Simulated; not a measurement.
# YbGe2PtPd, a composed functional: a self-consistent calculation at fixed positions

Program: an electronic-structure code (development build), plane waves with its own PAW datasets. The cell is a crystal's, with a point defect. It was generated, and needn't be a real material.

## Input

Lengths are in Å, energies in eV and positions fractional. Keys for the starting density, mixing and convergence are left out.

```yaml
crystal:
  lattice:
    - [0.025164, 4.252228, 0.029854]
    - [4.283984, 0.025164, -0.003455]
    - [2.158607, 2.10385, -5.04909]
  atoms:
    - { symbol: Yb, position: [0.014743, 0.977793, 0.99869] }
    - { symbol: Ge, position: [0.351704, 0.371307, 0.249572] }
    - { symbol: Ge, position: [0.620419, 0.621237, 0.733022] }
    - { symbol: Pt, position: [0.755213, 0.27263, 0.484625] }
    - { symbol: Pd, position: [0.258231, 0.750779, 0.50545] }
kpoints:
  mp_grid: { grid: [3, 3, 2], shift: [0, 0, 0] }
magnetization:
  spin_polarized: false
scf:
  occupations: { method: fermi_dirac, width: 0.0845 }
hamiltonian:
  pseudopotentials: { kind: paw }
  xc:
    exchange: hjs_pbesol
    correlation: pbesol
    exx: { coeff: 0.336, omega: 0.286 }
basis:
  ecutwfc: 420
```

## Result

The hybrid ran on the mesh above. Its free energy and density were then corrected to a 5×5×4 mesh, by adding the change that a PBEsol run showed between the two meshes.

- Free energy: -41630.2642 eV per cell, -8326.0528 eV per atom (its zero depends on the PAW datasets)
- Valence electrons: 88
- k-points at the start of the run: 10
- Spin: not polarised

Electrons near each atom are the smooth valence density's integral over a sphere (radii in Å: Yb 1.40, Ge 1.40, Pt 1.40, Pd 1.40). The spheres may overlap, only waves up to 11 Å⁻¹ are summed, and the values aren't ionic charges.

| Atom | Electrons |
|---|---|
| Yb 1 | 22.10 |
| Ge 2 | 13.31 |
| Ge 3 | 13.36 |
| Pt 4 | 17.28 |
| Pd 5 | 17.63 |

Long-wave Fourier components of the smooth valence density, as its integral over the cell times exp(-iG·r), in electrons:

| h k l | d, Å | Re | Im |
|---|---|---|---|
| 0 0 1 | 5.062 | -10.9 | -0.82 |
| 0 1 1 | 3.948 | 4.03 | 1.10 |
| 0 1 0 | 3.943 | 1.26 | 2.97 |
| 1 0 0 | 3.940 | 3.93 | -3.57 |
| 1 0 1 | 3.901 | 5.31 | -3.27 |
| 1 1 1 | 3.036 | 13.1 | 6.10 |
| 1 -1 0 | 3.000 | 12.8 | -3.21 |
| 1 0 -1 | 2.661 | 28.2 | -0.09 |
| 0 1 2 | 2.653 | 30.1 | 5.13 |
| 0 1 -1 | 2.649 | 31.0 | 0.39 |
| 1 0 2 | 2.626 | 25.2 | 0.42 |
| 1 1 0 | 2.614 | 33.7 | -1.67 |
| 1 1 2 | 2.593 | 33.8 | -0.38 |
| 1 -1 -1 | 2.593 | 32.2 | -3.62 |

This state isn't known to be the ground state.
